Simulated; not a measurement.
# Fe2Zr2F12, a composed functional: a self-consistent calculation at fixed positions

Program: an electronic-structure code (development build), plane waves with its own PAW datasets. The cell is a known structure type with other elements put in, at an estimated volume. It was generated, and needn't be a real material.

## Input

Lengths are in Å, energies in eV and positions fractional. Keys for the starting density, mixing and convergence are left out.

```yaml
crystal:
  lattice:
    - [6.330214, 0.0, 0.0]
    - [0.0, 5.026622, 0.0]
    - [-2.748582, 0.0, 6.104756]
  atoms:
    - { symbol: Fe, position: [0.75, 0.031, 0.25], spin: 4.0 }
    - { symbol: Fe, position: [0.25, 0.969, 0.75], spin: 4.0 }
    - { symbol: Zr, position: [0.75, 0.48265, 0.75] }
    - { symbol: Zr, position: [0.25, 0.51735, 0.25] }
    - { symbol: F, position: [0.6795, 0.205, 0.9173] }
    - { symbol: F, position: [0.8205, 0.205, 0.5827] }
    - { symbol: F, position: [0.3205, 0.795, 0.0827] }
    - { symbol: F, position: [0.1795, 0.795, 0.4173] }
    - { symbol: F, position: [0.9184, 0.6849, 0.0332] }
    - { symbol: F, position: [0.5816, 0.6849, 0.4668] }
    - { symbol: F, position: [0.0816, 0.3151, 0.9668] }
    - { symbol: F, position: [0.4184, 0.3151, 0.5332] }
    - { symbol: F, position: [0.5101, 0.6842, 0.8082] }
    - { symbol: F, position: [0.9899, 0.6842, 0.6918] }
    - { symbol: F, position: [0.4899, 0.3158, 0.1918] }
    - { symbol: F, position: [0.0101, 0.3158, 0.3082] }
kpoints:
  mp_grid: { grid: [3, 4, 3], shift: [0.0, 0.0, 0.0] }
magnetization:
  spin_polarized: true
scf:
  occupations: { method: tetrahedron }
hamiltonian:
  pseudopotentials: { kind: paw }
  xc: { exchange: { rpw86: 0.47, b88: 0.53 }, correlation: pbe }
basis:
  ecutwfc: 420
```

## Result

- Free energy: -27172.2978 eV per cell, -1698.2686 eV per atom (its zero depends on the PAW datasets)
- Valence electrons: 140
- k-points at the start of the run: 15
- Spin: collinear
- Total spin moment of the cell: about 8.0 μB

Electrons near each atom are the smooth valence density's integral over a sphere (radii in Å: Fe 1.40, Zr 1.40, F 0.96). The spheres may overlap, only waves up to 11 Å⁻¹ are summed, and the values aren't ionic charges. The spin moments are the program's own, from other spheres that don't overlap.

| Atom | Electrons | Spin moment, μB |
|---|---|---|
| Fe 1 | 14.70 | 3.44 |
| Fe 2 | 14.70 | 3.44 |
| Zr 3 | 10.84 | 0.01 |
| Zr 4 | 10.84 | 0.01 |
| F 5 | 6.76 | 0.03 |
| F 6 | 6.76 | 0.03 |
| F 7 | 6.76 | 0.03 |
| F 8 | 6.76 | 0.03 |
| F 9 | 6.80 | 0.01 |
| F 10 | 6.80 | 0.01 |
| F 11 | 6.80 | 0.01 |
| F 12 | 6.80 | 0.01 |
| F 13 | 6.77 | 0.05 |
| F 14 | 6.77 | 0.05 |
| F 15 | 6.77 | 0.05 |
| F 16 | 6.77 | 0.05 |

Long-wave Fourier components of the smooth valence density, as the integral over the cell of the density times exp(-iG·r), in electrons:

| h k l | d, Å | Re | Im |
|---|---|---|---|
| 1 0 -1 | 5.460 | 4.34 | 0.00 |
| 0 1 0 | 5.027 | -4.10 | 0.00 |
| 0 1 1 | 3.881 | -8.01 | 0.00 |
| 0 1 -1 | 3.881 | 8.01 | 0.00 |
| 1 1 0 | 3.791 | 15.2 | 0.00 |
| 1 -1 0 | 3.791 | -15.2 | 0.00 |
| 1 1 -1 | 3.698 | -42.0 | 0.00 |
| 1 -1 -1 | 3.698 | -42.0 | 0.00 |
| 1 0 1 | 3.532 | 3.79 | 0.00 |
| 0 0 2 | 3.052 | -19.3 | 0.00 |
| 1 1 1 | 2.890 | 23.2 | 0.00 |
| 1 -1 1 | 2.890 | 23.2 | 0.00 |
| 2 0 0 | 2.886 | -14.0 | 0.00 |
| 1 1 -2 | 2.770 | -16.1 | 0.00 |

This state isn't known to be the ground state.
